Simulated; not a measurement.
# Sb12Ir4, a composed functional: a self-consistent calculation at fixed positions

Program: an electronic-structure code (development build), plane waves with its own PAW datasets. The cell matches entry 2310426 of the Crystallography Open Database, at 0.966 times its volume per atom.

## Input

Lengths are in Å, energies in eV and positions fractional. Keys for the starting density, mixing and convergence are left out.

```yaml
crystal:
  lattice:
    - [-4.57117, 4.57117, 4.57117]
    - [4.57117, -4.57117, 4.57117]
    - [4.57117, 4.57117, -4.57117]
  atoms:
    - { symbol: Sb, position: [0.5, 0.157, 0.343] }
    - { symbol: Sb, position: [0.814, 0.157, 0.657] }
    - { symbol: Sb, position: [0.5, 0.843, 0.657] }
    - { symbol: Sb, position: [0.186, 0.843, 0.343] }
    - { symbol: Sb, position: [0.343, 0.5, 0.157] }
    - { symbol: Sb, position: [0.657, 0.814, 0.157] }
    - { symbol: Sb, position: [0.657, 0.5, 0.843] }
    - { symbol: Sb, position: [0.343, 0.186, 0.843] }
    - { symbol: Sb, position: [0.157, 0.343, 0.5] }
    - { symbol: Sb, position: [0.157, 0.657, 0.814] }
    - { symbol: Sb, position: [0.843, 0.657, 0.5] }
    - { symbol: Sb, position: [0.843, 0.343, 0.186] }
    - { symbol: Ir, position: [0.5, 0.5, 0.5] }
    - { symbol: Ir, position: [0.0, 0.0, 0.5] }
    - { symbol: Ir, position: [0.5, 0.0, 0.0] }
    - { symbol: Ir, position: [0.0, 0.5, 0.0] }
kpoints:
  mp_grid: { grid: [3, 3, 3], shift: [0.0, 0.0, 0.0] }
magnetization:
  spin_polarized: false
scf:
  occupations: { method: fermi_dirac }
  lower_state_search: "off"
hamiltonian:
  pseudopotentials: { kind: paw }
  xc: { exchange: r2scan, correlation: pbe }
basis:
  ecutwfc: 500
```

## Result

- Free energy: -125777.7106 eV per cell, -7861.1069 eV per atom (its zero depends on the PAW datasets)
- Energy extrapolated to zero smearing: -125777.7067 eV per cell
- Valence electrons: 248
- k-points at the start of the run: 4
- Spin: not polarised

Electrons near each atom are the smooth valence density's integral over a sphere (radii in Å: Sb 1.40, Ir 1.40). The spheres may overlap, only waves up to 11 Å⁻¹ are summed, and the values aren't ionic charges.

| Atom | Electrons |
|---|---|
| Sb 1 | 13.25 |
| Sb 2 | 13.25 |
| Sb 3 | 13.25 |
| Sb 4 | 13.25 |
| Sb 5 | 13.25 |
| Sb 6 | 13.25 |
| Sb 7 | 13.25 |
| Sb 8 | 13.25 |
| Sb 9 | 13.25 |
| Sb 10 | 13.25 |
| Sb 11 | 13.25 |
| Sb 12 | 13.25 |
| Ir 13 | 16.37 |
| Ir 14 | 16.37 |
| Ir 15 | 16.37 |
| Ir 16 | 16.37 |

Long-wave Fourier components of the smooth valence density, as its integral over the cell times exp(-iG·r), in electrons:

| h k l | d, Å | Re | Im |
|---|---|---|---|
| 0 0 1 | 6.465 | -15.9 | 0.00 |
| 0 1 0 | 6.465 | -15.9 | 0.00 |
| 0 1 -1 | 6.465 | -15.9 | 0.00 |
| 1 0 0 | 6.465 | -15.9 | 0.00 |
| 1 0 -1 | 6.465 | -15.9 | 0.00 |
| 1 -1 0 | 6.465 | -15.9 | 0.00 |
| 1 1 -1 | 4.571 | -43.7 | 0.00 |
| 1 -1 1 | 4.571 | -43.7 | 0.00 |
| 1 -1 -1 | 4.571 | -43.7 | 0.00 |
| 0 2 -1 | 3.732 | -12.7 | 0.00 |
| 1 1 0 | 3.732 | -12.7 | 0.00 |
| 1 1 -2 | 3.732 | -12.7 | 0.00 |
| 0 1 1 | 3.732 | -12.7 | 0.00 |
| 0 1 -2 | 3.732 | -12.7 | 0.00 |

This state isn't known to be the ground state.
